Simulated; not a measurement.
# LiN6B3Yb4, PBE: a self-consistent calculation at fixed positions

Program: an electronic-structure code (development build), plane waves with its own PAW datasets. The cell is a known structure type with other elements put in, at an estimated volume. It was generated, and needn't be a real material.

## Input

Lengths are in Å, energies in eV and positions fractional. Keys for the starting density, mixing and convergence are left out.

```yaml
crystal:
  lattice:
    - [-3.52126, 3.52126, 3.52126]
    - [3.52126, -3.52126, 3.52126]
    - [3.52126, 3.52126, -3.52126]
  atoms:
    - { symbol: Li, position: [0.0, 0.0, 0.0] }
    - { symbol: "N", position: [0.0, 0.316, 0.316] }
    - { symbol: "N", position: [0.316, 0.0, 0.316] }
    - { symbol: "N", position: [0.0, 0.684, 0.684] }
    - { symbol: "N", position: [0.684, 0.0, 0.684] }
    - { symbol: "N", position: [0.316, 0.316, 0.0] }
    - { symbol: "N", position: [0.684, 0.684, 0.0] }
    - { symbol: B, position: [0.0, 0.5, 0.5] }
    - { symbol: B, position: [0.5, 0.0, 0.5] }
    - { symbol: B, position: [0.5, 0.5, 0.0] }
    - { symbol: Yb, position: [0.5, 0.5, 0.5] }
    - { symbol: Yb, position: [0.5, 0.0, 0.0] }
    - { symbol: Yb, position: [0.0, 0.0, 0.5] }
    - { symbol: Yb, position: [0.0, 0.5, 0.0] }
kpoints:
  mp_grid: { grid: [4, 4, 4], shift: [0.0, 0.0, 0.0] }
magnetization:
  spin_polarized: false
scf:
  occupations: { method: gaussian, width: 0.1598 }
  lower_state_search: "off"
hamiltonian:
  pseudopotentials: { kind: paw }
  xc: pbe
total_charge: 2
basis:
  ecutwfc: 420
```

## Result

- Free energy: -58196.8244 eV per cell, -4156.9160 eV per atom (its zero depends on the PAW datasets)
- Energy extrapolated to zero smearing: -58196.6506 eV per cell
- Valence electrons: 136
- k-points at the start of the run: 8
- Spin: not polarised

Electrons near each atom are the smooth valence density's integral over a sphere (radii in Å: Li 1.40, N 1.02, B 1.15, Yb 1.40). The spheres may overlap, only waves up to 11 Å⁻¹ are summed, and the values aren't ionic charges.

| Atom | Electrons |
|---|---|
| Li 1 | 3.15 |
| N 2 | 5.15 |
| N 3 | 5.15 |
| N 4 | 5.15 |
| N 5 | 5.15 |
| N 6 | 5.15 |
| N 7 | 5.15 |
| B 8 | 4.74 |
| B 9 | 4.74 |
| B 10 | 4.74 |
| Yb 11 | 21.92 |
| Yb 12 | 21.92 |
| Yb 13 | 21.92 |
| Yb 14 | 21.92 |

Long-wave Fourier components of the smooth valence density, as its integral over the cell times exp(-iG·r), in electrons:

| h k l | d, Å | Re | Im |
|---|---|---|---|
| 1 0 -1 | 4.980 | 2.10 | 0.00 |
| 1 -1 0 | 4.980 | 2.10 | 0.00 |
| 0 0 1 | 4.980 | 2.10 | 0.00 |
| 0 1 0 | 4.980 | 2.10 | 0.00 |
| 0 1 -1 | 4.980 | 2.10 | 0.00 |
| 1 0 0 | 4.980 | 2.10 | 0.00 |
| 1 -1 -1 | 3.521 | -54.2 | 0.00 |
| 1 1 -1 | 3.521 | -54.2 | 0.00 |
| 1 -1 1 | 3.521 | -54.2 | 0.00 |
| 2 -1 -1 | 2.875 | -9.52 | 0.00 |
| 0 1 1 | 2.875 | -9.52 | 0.00 |
| 0 1 -2 | 2.875 | -9.52 | 0.00 |
| 0 2 -1 | 2.875 | -9.52 | 0.00 |
| 1 0 1 | 2.875 | -9.52 | 0.00 |

This state isn't known to be the ground state.
